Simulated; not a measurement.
# Cu2P2O6, PBE +U: a self-consistent calculation at fixed positions

Program: an electronic-structure code (development build), plane waves with its own PAW datasets. The cell is a known structure type with other elements put in, at an estimated volume. It was generated, and needn't be a real material.

## Input

Lengths are in Å, energies in eV and positions fractional. Keys for the starting density, mixing and convergence are left out.

```yaml
crystal:
  lattice:
    - [2.58219222, 4.47247477, 0.0]
    - [-2.58219222, 4.47247477, 0.0]
    - [0.0, -2.98165323, 5.65056014]
  atoms:
    - { symbol: Cu, position: [0.0, 0.0, 0.0] }
    - { symbol: Cu, position: [0.5, 0.5, 0.5] }
    - { symbol: P, position: [0.25, 0.25, 0.75] }
    - { symbol: P, position: [0.75, 0.75, 0.25] }
    - { symbol: O, position: [0.52427, 0.97573, 0.75] }
    - { symbol: O, position: [0.25, 0.52427, 0.75] }
    - { symbol: O, position: [0.97573, 0.25, 0.75] }
    - { symbol: O, position: [0.47573, 0.02427, 0.25] }
    - { symbol: O, position: [0.75, 0.47573, 0.25] }
    - { symbol: O, position: [0.02427, 0.75, 0.25] }
kpoints:
  mp_grid: { grid: [4, 4, 3], shift: [0.5, 0.5, 0.0] }
magnetization:
  spin_polarized: true
scf:
  occupations: { method: cold, width: 0.1125 }
hamiltonian:
  pseudopotentials: { kind: paw }
  xc: pbe
  hubbard:
    projectors: all-electron-ortho-atomic
    sites: [{ species: Cu, l: d, u_eff: 4.93 }]
    double_counting: amf
basis:
  ecutwfc: 420
```

## Result

- Free energy: -18162.1744 eV per cell, -1816.2174 eV per atom (its zero depends on the PAW datasets)
- Energy extrapolated to zero smearing: -18162.1744 eV per cell
- Valence electrons: 84
- k-points at the start of the run: 16
- Spin: collinear, with every site's spin moment under 0.01 μB

Electrons near each atom are the smooth valence density's integral over a sphere (radii in Å: Cu 1.40, P 1.39, O 0.95). The spheres may overlap, only waves up to 11 Å⁻¹ are summed, and the values aren't ionic charges.

| Atom | Electrons |
|---|---|
| Cu 1 | 18.04 |
| Cu 2 | 18.04 |
| P 3 | 10.29 |
| P 4 | 10.29 |
| O 5 | 5.95 |
| O 6 | 5.95 |
| O 7 | 5.95 |
| O 8 | 5.95 |
| O 9 | 5.95 |
| O 10 | 5.95 |

Long-wave Fourier components of the smooth valence density, as its integral over the cell times exp(-iG·r), in electrons:

| h k l | d, Å | Re | Im |
|---|---|---|---|
| 0 1 -1 | 3.956 | 20.2 | 0.00 |
| 1 0 -1 | 3.956 | 20.2 | 0.00 |
| 1 1 0 | 3.956 | 20.2 | 0.00 |
| 1 1 -2 | 3.076 | 39.3 | 0.00 |
| 0 1 1 | 3.076 | 39.3 | 0.00 |
| 1 0 1 | 3.076 | 39.3 | 0.00 |
| 0 0 2 | 2.825 | -0.49 | 0.00 |
| 1 2 -1 | 2.582 | 19.1 | 0.00 |
| 1 -1 0 | 2.582 | 19.1 | 0.00 |
| 2 1 -1 | 2.582 | 19.1 | 0.00 |
| 1 2 0 | 2.349 | -16.7 | 0.00 |
| 1 2 -2 | 2.349 | 16.7 | 0.00 |
| 1 -1 1 | 2.349 | -16.7 | 0.00 |
| 1 -1 -1 | 2.349 | 16.7 | 0.00 |

This state isn't known to be the ground state.
